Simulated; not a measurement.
# Cu2F8Na4, PBE: a self-consistent calculation at fixed positions

Program: an electronic-structure code (development build), plane waves with its own PAW datasets. The cell is a slab in vacuum. It was generated, and needn't be a real material.

## Input

Lengths are in Å, energies in eV and positions fractional. Keys for the starting density, mixing and convergence are left out.

```yaml
crystal:
  lattice:
    - [9.882968, 0.0, 0.0]
    - [0.03713, -3.256364, 0.0]
    - [0.0, 0.0, 14.094611]
  atoms:
    - { symbol: Cu, position: [0.002245, 0.939582, 0.203183] }
    - { symbol: Cu, position: [0.499468, 0.983775, 0.011492] }
    - { symbol: F, position: [0.443126, 0.493968, 0.312963] }
    - { symbol: F, position: [0.94133, 0.380116, 0.296946] }
    - { symbol: F, position: [0.551251, 0.406415, 0.103468] }
    - { symbol: F, position: [0.045538, 0.531272, 0.11265] }
    - { symbol: Na, position: [0.184522, 0.450293, 0.36633] }
    - { symbol: Na, position: [0.677315, 0.439419, 0.231069] }
    - { symbol: Na, position: [0.812088, 0.462536, 0.043704] }
    - { symbol: Na, position: [0.324451, 0.455751, 0.179694] }
    - { symbol: F, position: [0.190895, 0.939243, 0.256481] }
    - { symbol: F, position: [0.693993, 0.892421, 0.344359] }
    - { symbol: F, position: [0.812269, 0.947197, 0.153351] }
    - { symbol: F, position: [0.30593, 0.992225, 0.061015] }
kpoints:
  mp_grid: { grid: [2, 6, 1], shift: [0.5, 0.0, 0.0] }
magnetization:
  spin_polarized: false
scf:
  occupations: { method: fermi_dirac }
  lower_state_search: "off"
hamiltonian:
  pseudopotentials: { kind: paw }
  xc: pbe
basis:
  ecutwfc: 420
```

## Result

- Free energy: -25664.3447 eV per cell, -1833.1675 eV per atom (its zero depends on the PAW datasets)
- Energy extrapolated to zero smearing: -25664.1435 eV per cell
- Valence electrons: 130
- k-points at the start of the run: 6
- Spin: not polarised

Electrons near each atom are the smooth valence density's integral over a sphere (radii in Å: Cu 1.40, F 0.96, Na 1.40). The spheres may overlap, only waves up to 11 Å⁻¹ are summed, and the values aren't ionic charges.

| Atom | Electrons |
|---|---|
| Cu 1 | 18.62 |
| Cu 2 | 18.24 |
| F 3 | 6.56 |
| F 4 | 6.62 |
| F 5 | 6.66 |
| F 6 | 6.66 |
| Na 7 | 8.23 |
| Na 8 | 8.42 |
| Na 9 | 8.26 |
| Na 10 | 8.38 |
| F 11 | 6.70 |
| F 12 | 6.51 |
| F 13 | 6.71 |
| F 14 | 6.64 |

Long-wave Fourier components of the smooth valence density, as the integral over the cell of the density times exp(-iG·r), in electrons:

| h k l | d, Å | Re | Im |
|---|---|---|---|
| 0 0 1 | 14.095 | 43.7 | -87.9 |
| 1 0 0 | 9.882 | -0.81 | 0.05 |
| 1 0 1 | 8.092 | -14.0 | -10.1 |
| 1 0 -1 | 8.092 | -11.8 | 18.8 |
| 0 0 2 | 7.047 | -18.7 | -25.7 |
| 1 0 2 | 5.738 | -25.5 | -4.10 |
| 1 0 -2 | 5.738 | -32.9 | 7.86 |
| 2 0 0 | 4.941 | 14.7 | 0.95 |
| 0 0 3 | 4.698 | 13.7 | -1.65 |
| 2 0 1 | 4.663 | 15.2 | 6.64 |
| 2 0 -1 | 4.663 | 20.3 | 15.1 |
| 1 0 3 | 4.243 | -27.0 | 12.1 |
| 1 0 -3 | 4.243 | -26.3 | -12.1 |
| 2 0 2 | 4.046 | 15.3 | -3.69 |

This state isn't known to be the ground state.
